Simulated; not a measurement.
# O2Se4H8C2, r2SCAN: a self-consistent calculation at fixed positions

Program: an electronic-structure code (development build), plane waves with its own PAW datasets. The cell is a known structure type with other elements put in, then strained and with its atoms displaced. It was generated, and needn't be a real material.

## Input

Lengths are in Å, energies in eV and positions fractional. Keys for the starting density, mixing and convergence are left out.

```yaml
crystal:
  lattice:
    - [6.758361, 0.112097, -0.03454]
    - [0.112097, 6.556745, -0.124563]
    - [-0.029017, -0.104644, 5.546948]
  atoms:
    - { symbol: O, position: [0.9995, 0.49957, 0.59542] }
    - { symbol: O, position: [0.502356, 0.001441, 0.406907] }
    - { symbol: Se, position: [0.143761, 0.646014, 0.179494] }
    - { symbol: Se, position: [0.640751, 0.856457, 0.824037] }
    - { symbol: Se, position: [0.85016, 0.353573, 0.179589] }
    - { symbol: Se, position: [0.353325, 0.142652, 0.81537] }
    - { symbol: H, position: [0.258413, 0.759559, 0.280031] }
    - { symbol: H, position: [0.753476, 0.742954, 0.713171] }
    - { symbol: H, position: [0.746106, 0.245833, 0.283954] }
    - { symbol: H, position: [0.240422, 0.256284, 0.715303] }
    - { symbol: H, position: [0.146524, 0.639213, 0.968932] }
    - { symbol: H, position: [0.643903, 0.856598, 0.032788] }
    - { symbol: H, position: [0.857989, 0.351397, 0.966934] }
    - { symbol: H, position: [0.353362, 0.14173, 0.031836] }
    - { symbol: C, position: [0.000517, 0.498094, 0.325625] }
    - { symbol: C, position: [0.49754, 0.99808, 0.678606] }
kpoints:
  mp_grid: { grid: [3, 3, 3], shift: [0.0, 0.0, 0.5] }
magnetization:
  spin_polarized: false
scf:
  occupations: { method: fermi_dirac }
  lower_state_search: "off"
hamiltonian:
  pseudopotentials: { kind: paw }
  xc: r2scan
basis:
  ecutwfc: 500
```

## Result

- Free energy: -23642.0873 eV per cell, -1477.6305 eV per atom (its zero depends on the PAW datasets)
- Energy extrapolated to zero smearing: -23642.0645 eV per cell
- Valence electrons: 92
- k-points at the start of the run: 14
- Spin: not polarised

Electrons near each atom are the smooth valence density's integral over a sphere (radii in Å: O 0.95, Se 1.40, H 0.66, C 1.06). The spheres may overlap, only waves up to 11 Å⁻¹ are summed, and the values aren't ionic charges.

| Atom | Electrons |
|---|---|
| O 1 | 5.63 |
| O 2 | 5.62 |
| Se 3 | 16.53 |
| Se 4 | 16.76 |
| Se 5 | 16.61 |
| Se 6 | 16.83 |
| H 7 | 0.97 |
| H 8 | 0.98 |
| H 9 | 1.01 |
| H 10 | 0.99 |
| H 11 | 1.06 |
| H 12 | 1.08 |
| H 13 | 1.03 |
| H 14 | 1.00 |
| C 15 | 4.97 |
| C 16 | 5.39 |

Long-wave Fourier components of the smooth valence density, as its integral over the cell times exp(-iG·r), in electrons:

| h k l | d, Å | Re | Im |
|---|---|---|---|
| 1 0 0 | 6.755 | -0.44 | 0.01 |
| 0 1 0 | 6.551 | 0.47 | -0.06 |
| 0 0 1 | 5.544 | 14.0 | 0.14 |
| 1 1 0 | 4.783 | -38.0 | -0.53 |
| 1 -1 0 | 4.626 | -38.5 | -0.23 |
| 0 1 -1 | 4.312 | 0.03 | -27.3 |
| 1 0 -1 | 4.305 | -0.99 | 28.0 |
| 1 0 1 | 4.266 | 0.71 | -27.2 |
| 0 1 1 | 4.155 | 0.23 | 28.0 |
| 1 1 -1 | 3.684 | 1.90 | 30.0 |
| 1 -1 1 | 3.588 | 1.79 | 29.2 |
| 1 1 1 | 3.562 | 3.28 | -29.9 |
| 1 -1 -1 | 3.517 | 2.10 | -28.0 |
| 2 0 0 | 3.378 | 0.12 | -0.50 |

This state isn't known to be the ground state.
